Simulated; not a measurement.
# Ag2O4B2, r2SCAN: a self-consistent calculation at fixed positions

Program: an electronic-structure code (development build), plane waves with its own PAW datasets. The cell is a known structure type with other elements put in, at an estimated volume. It was generated, and needn't be a real material.

## Input

Lengths are in Å, energies in eV and positions fractional. Keys for the starting density, mixing and convergence are left out.

```yaml
crystal:
  lattice:
    - [2.747829, 0.0, 0.0]
    - [-1.373915, 2.379691, 0.0]
    - [0.0, 0.0, 11.593829]
  atoms:
    - { symbol: Ag, position: [0.3333, 0.6667, 0.25] }
    - { symbol: Ag, position: [0.6666, 0.3333, 0.75] }
    - { symbol: O, position: [0.3333, 0.6667, 0.0781] }
    - { symbol: O, position: [0.6666, 0.3333, 0.5781] }
    - { symbol: O, position: [0.3333, 0.6667, 0.4219] }
    - { symbol: O, position: [0.6667, 0.3334, 0.9219] }
    - { symbol: B, position: [0.0, 0.0, 0.0] }
    - { symbol: B, position: [0.0, 0.0, 0.5] }
kpoints:
  mp_grid: { grid: [7, 7, 2], shift: [0.0, 0.0, 0.5] }
magnetization:
  spin_polarized: false
scf:
  occupations: { method: fermi_dirac }
  lower_state_search: "off"
hamiltonian:
  pseudopotentials: { kind: paw }
  xc: r2scan
basis:
  ecutwfc: 500
```

## Result

- Free energy: -17790.6081 eV per cell, -2223.8260 eV per atom (its zero depends on the PAW datasets)
- Energy extrapolated to zero smearing: -17790.6081 eV per cell
- Valence electrons: 68
- k-points at the start of the run: 49
- Spin: not polarised

Electrons near each atom are the smooth valence density's integral over a sphere (radii in Å: Ag 1.40, O 0.95, B 1.15). The spheres may overlap, only waves up to 11 Å⁻¹ are summed, and the values aren't ionic charges.

| Atom | Electrons |
|---|---|
| Ag 1 | 18.51 |
| Ag 2 | 18.51 |
| O 3 | 5.74 |
| O 4 | 5.74 |
| O 5 | 5.74 |
| O 6 | 5.74 |
| B 7 | 2.69 |
| B 8 | 2.69 |

Long-wave Fourier components of the smooth valence density, as the integral over the cell of the density times exp(-iG·r), in electrons:

| h k l | d, Å | Re | Im |
|---|---|---|---|
| 0 0 2 | 5.797 | -16.8 | 0.00 |
| 0 0 4 | 2.898 | 20.2 | 0.00 |
| 0 1 0 | 2.380 | -16.4 | 0.00 |
| 1 -1 0 | 2.380 | -16.4 | -0.01 |
| 1 0 0 | 2.380 | -16.4 | 0.00 |
| 0 1 1 | 2.331 | 23.3 | 0.00 |
| 0 1 -1 | 2.331 | -23.4 | 0.00 |
| 1 -1 1 | 2.331 | 23.3 | 0.01 |
| 1 -1 -1 | 2.331 | -23.3 | -0.01 |
| 1 0 1 | 2.331 | -23.3 | -0.01 |
| 1 0 -1 | 2.331 | 23.3 | 0.01 |
| 0 1 2 | 2.201 | 6.66 | 0.00 |
| 0 1 -2 | 2.201 | 6.67 | 0.00 |
| 1 -1 2 | 2.201 | 6.67 | 0.00 |

This state isn't known to be the ground state.
